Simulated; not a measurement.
# Ba2AuSb2, a composed functional: a self-consistent calculation at fixed positions

Program: an electronic-structure code (development build), plane waves with its own PAW datasets. The cell is a crystal's, with a point defect. It was generated, and needn't be a real material.

## Input

Lengths are in Å, energies in eV and positions fractional. Keys for the starting density, mixing and convergence are left out.

```yaml
crystal:
  lattice:
    - [2.379996, 4.121046, 0.000945]
    - [-2.379064, 4.120508, 0.000423]
    - [0.001025, 0.001549, 9.336731]
  atoms:
    - { symbol: Ba, position: [0.966386, 0.000558, 0.010995] }
    - { symbol: Ba, position: [0.006145, 0.989796, 0.506751] }
    - { symbol: Au, position: [0.679314, 0.642873, 0.744269] }
    - { symbol: Sb, position: [0.35203, 0.321538, 0.757209] }
    - { symbol: Sb, position: [0.67687, 0.663753, 0.24696] }
kpoints:
  mp_grid: { grid: [5, 5, 2], shift: [0.0, 0.0, 0.5] }
magnetization:
  spin_polarized: false
scf:
  occupations: { method: gaussian, width: 0.0552 }
  lower_state_search: "off"
hamiltonian:
  pseudopotentials: { kind: paw }
  xc:
    exchange: { pbe: { weight: 1.0, kappa: 0.514, mu: 0.1034 } }
    correlation: pbesol
basis:
  ecutwfc: 420
```

## Result

- Free energy: -37424.6250 eV per cell, -7484.9250 eV per atom (its zero depends on the PAW datasets)
- Energy extrapolated to zero smearing: -37424.6209 eV per cell
- Valence electrons: 69
- k-points at the start of the run: 25
- Spin: not polarised

Electrons near each atom are the smooth valence density's integral over a sphere (radii in Å: Ba 1.40, Au 1.40, Sb 1.40). The spheres may overlap, only waves up to 11 Å⁻¹ are summed, and the values aren't ionic charges.

| Atom | Electrons |
|---|---|
| Ba 1 | 7.34 |
| Ba 2 | 7.34 |
| Au 3 | 17.87 |
| Sb 4 | 13.21 |
| Sb 5 | 13.06 |

Long-wave Fourier components of the smooth valence density, as its integral over the cell times exp(-iG·r), in electrons:

| h k l | d, Å | Re | Im |
|---|---|---|---|
| 0 0 1 | 9.337 | 0.25 | 17.7 |
| 0 0 2 | 4.668 | -26.9 | -1.85 |
| 1 0 0 | 4.122 | -7.26 | 15.1 |
| 0 1 0 | 4.121 | -8.96 | 11.2 |
| 1 1 0 | 4.121 | -6.93 | -11.4 |
| 1 0 1 | 3.771 | 5.15 | -7.12 |
| 1 1 1 | 3.770 | -5.88 | -3.76 |
| 1 0 -1 | 3.770 | -5.69 | 8.20 |
| 0 1 -1 | 3.770 | -7.64 | 6.89 |
| 0 1 1 | 3.770 | 7.64 | -8.85 |
| 1 1 -1 | 3.769 | 5.43 | 6.92 |
| 0 0 3 | 3.112 | -0.45 | -12.1 |
| 1 0 2 | 3.090 | 23.5 | -11.8 |
| 1 1 2 | 3.090 | 19.7 | 10.5 |

This state isn't known to be the ground state.
